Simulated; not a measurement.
# Tl3SbS3, PBE: a self-consistent calculation at fixed positions

Program: an electronic-structure code (development build), plane waves with its own PAW datasets. The cell is a known structure type with other elements put in, at an estimated volume. It was generated, and needn't be a real material.

## Input

Lengths are in Å, energies in eV and positions fractional. Keys for the starting density, mixing and convergence are left out.

```yaml
crystal:
  lattice:
    - [6.114845, 0.0, 0.0]
    - [-1.672137, 5.881771, 0.0]
    - [-1.672137, -2.213772, 5.449265]
  atoms:
    - { symbol: Tl, position: [0.9957, 0.9957, 0.6088] }
    - { symbol: Tl, position: [0.6088, 0.9957, 0.9957] }
    - { symbol: Tl, position: [0.9957, 0.6088, 0.9957] }
    - { symbol: Sb, position: [0.4458, 0.4458, 0.4458] }
    - { symbol: S, position: [0.431, 0.431, 0.067] }
    - { symbol: S, position: [0.067, 0.431, 0.431] }
    - { symbol: S, position: [0.431, 0.067, 0.431] }
kpoints:
  mp_grid: { grid: [4, 4, 4], shift: [0.5, 0.5, 0.5] }
magnetization:
  spin_polarized: false
scf:
  occupations: { method: fermi_dirac, width: 0.0116 }
  lower_state_search: "off"
hamiltonian:
  pseudopotentials: { kind: paw }
  xc: pbe
basis:
  ecutwfc: 420
```

## Result

- Free energy: -43524.7687 eV per cell, -6217.8241 eV per atom (its zero depends on the PAW datasets)
- Energy extrapolated to zero smearing: -43524.7687 eV per cell
- Valence electrons: 72
- k-points at the start of the run: 10
- Spin: not polarised

Electrons near each atom are the smooth valence density's integral over a sphere (radii in Å: Tl 1.40, Sb 1.40, S 1.32). The spheres may overlap, only waves up to 11 Å⁻¹ are summed, and the values aren't ionic charges.

| Atom | Electrons |
|---|---|
| Tl 1 | 11.15 |
| Tl 2 | 11.15 |
| Tl 3 | 11.15 |
| Sb 4 | 13.47 |
| S 5 | 5.38 |
| S 6 | 5.38 |
| S 7 | 5.38 |

Long-wave Fourier components of the smooth valence density, as its integral over the cell times exp(-iG·r), in electrons:

| h k l | d, Å | Re | Im |
|---|---|---|---|
| 0 1 0 | 5.449 | -3.23 | -2.87 |
| 0 0 1 | 5.449 | -3.23 | -2.87 |
| 1 0 0 | 5.449 | -3.23 | -2.87 |
| 1 0 -1 | 4.879 | 5.34 | 0.00 |
| 1 -1 0 | 4.879 | 5.34 | 0.00 |
| 0 1 -1 | 4.879 | 5.34 | 0.00 |
| 1 1 -1 | 3.635 | -21.1 | 2.03 |
| 1 -1 1 | 3.635 | -21.1 | 2.03 |
| 1 -1 -1 | 3.635 | -21.1 | -2.03 |
| 0 1 1 | 3.284 | -1.32 | 17.7 |
| 1 1 0 | 3.284 | -1.32 | 17.7 |
| 1 0 1 | 3.284 | -1.32 | 17.7 |
| 0 1 -2 | 2.915 | -7.57 | 9.92 |
| 0 2 -1 | 2.915 | -7.57 | -9.92 |

This state isn't known to be the ground state.
